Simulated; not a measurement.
# C2Br2O4Pb2, a composed functional: a self-consistent calculation at fixed positions

Program: an electronic-structure code (development build), plane waves with its own PAW datasets. The cell is a known structure type with other elements put in, then strained and with its atoms displaced. It was generated, and needn't be a real material.

## Input

Lengths are in Å, energies in eV and positions fractional. Keys for the starting density, mixing and convergence are left out.

```yaml
crystal:
  lattice:
    - [3.077982, 3.053878, 0.033123]
    - [3.066854, -3.042618, -0.003661]
    - [0.842046, -0.057149, -9.806572]
  atoms:
    - { symbol: C, position: [0.626729, 0.363501, 0.499756] }
    - { symbol: C, position: [0.358411, 0.635735, 0.500004] }
    - { symbol: Br, position: [0.261172, 0.272307, 0.880241] }
    - { symbol: Br, position: [0.733567, 0.721846, 0.117077] }
    - { symbol: O, position: [0.790121, 0.337338, 0.613337] }
    - { symbol: O, position: [0.671524, 0.206759, 0.391898] }
    - { symbol: O, position: [0.208872, 0.671143, 0.388423] }
    - { symbol: O, position: [0.325933, 0.788428, 0.612512] }
    - { symbol: Pb, position: [0.772139, 0.771004, 0.777177] }
    - { symbol: Pb, position: [0.222078, 0.230805, 0.224309] }
kpoints:
  mp_grid: { grid: [4, 4, 2], shift: [0.0, 0.0, 0.5] }
magnetization:
  spin_polarized: false
scf:
  occupations: { method: fermi_dirac }
  lower_state_search: "off"
hamiltonian:
  pseudopotentials: { kind: paw }
  xc:
    exchange: { pbe: { weight: 1.0, kappa: 1.04, mu: 0.2631 } }
    correlation: { pbe: { weight: 1.0, beta: 0.0632 } }
basis:
  ecutwfc: 420
```

## Result

- Free energy: -32400.5241 eV per cell, -3240.0524 eV per atom (its zero depends on the PAW datasets)
- Energy extrapolated to zero smearing: -32400.5241 eV per cell
- Valence electrons: 74
- k-points at the start of the run: 16
- Spin: not polarised

Electrons near each atom are the smooth valence density's integral over a sphere (radii in Å: C 1.06, Br 1.40, O 0.95, Pb 1.40). The spheres may overlap, only waves up to 11 Å⁻¹ are summed, and the values aren't ionic charges.

| Atom | Electrons |
|---|---|
| C 1 | 4.95 |
| C 2 | 5.02 |
| Br 3 | 6.09 |
| Br 4 | 6.08 |
| O 5 | 5.80 |
| O 6 | 5.86 |
| O 7 | 5.87 |
| O 8 | 5.83 |
| Pb 9 | 11.72 |
| Pb 10 | 11.72 |

Long-wave Fourier components of the smooth valence density, as its integral over the cell times exp(-iG·r), in electrons:

| h k l | d, Å | Re | Im |
|---|---|---|---|
| 0 0 1 | 9.810 | -11.6 | 0.25 |
| 0 0 2 | 4.905 | -9.29 | 0.12 |
| 1 0 0 | 4.331 | -3.72 | -0.16 |
| 0 1 0 | 4.311 | -5.26 | 0.12 |
| 0 1 1 | 4.045 | -8.35 | 0.01 |
| 1 0 1 | 4.035 | -7.87 | 0.03 |
| 1 0 -1 | 3.893 | 18.0 | 0.52 |
| 0 1 -1 | 3.855 | 17.6 | 0.09 |
| 0 1 2 | 3.348 | -3.06 | 0.55 |
| 1 0 2 | 3.328 | -3.66 | 0.10 |
| 0 0 3 | 3.270 | -6.78 | -0.26 |
| 1 0 -2 | 3.171 | -7.68 | 0.08 |
| 0 1 -2 | 3.138 | -6.98 | -0.48 |
| 1 1 0 | 3.062 | -2.94 | -0.17 |

This state isn't known to be the ground state.
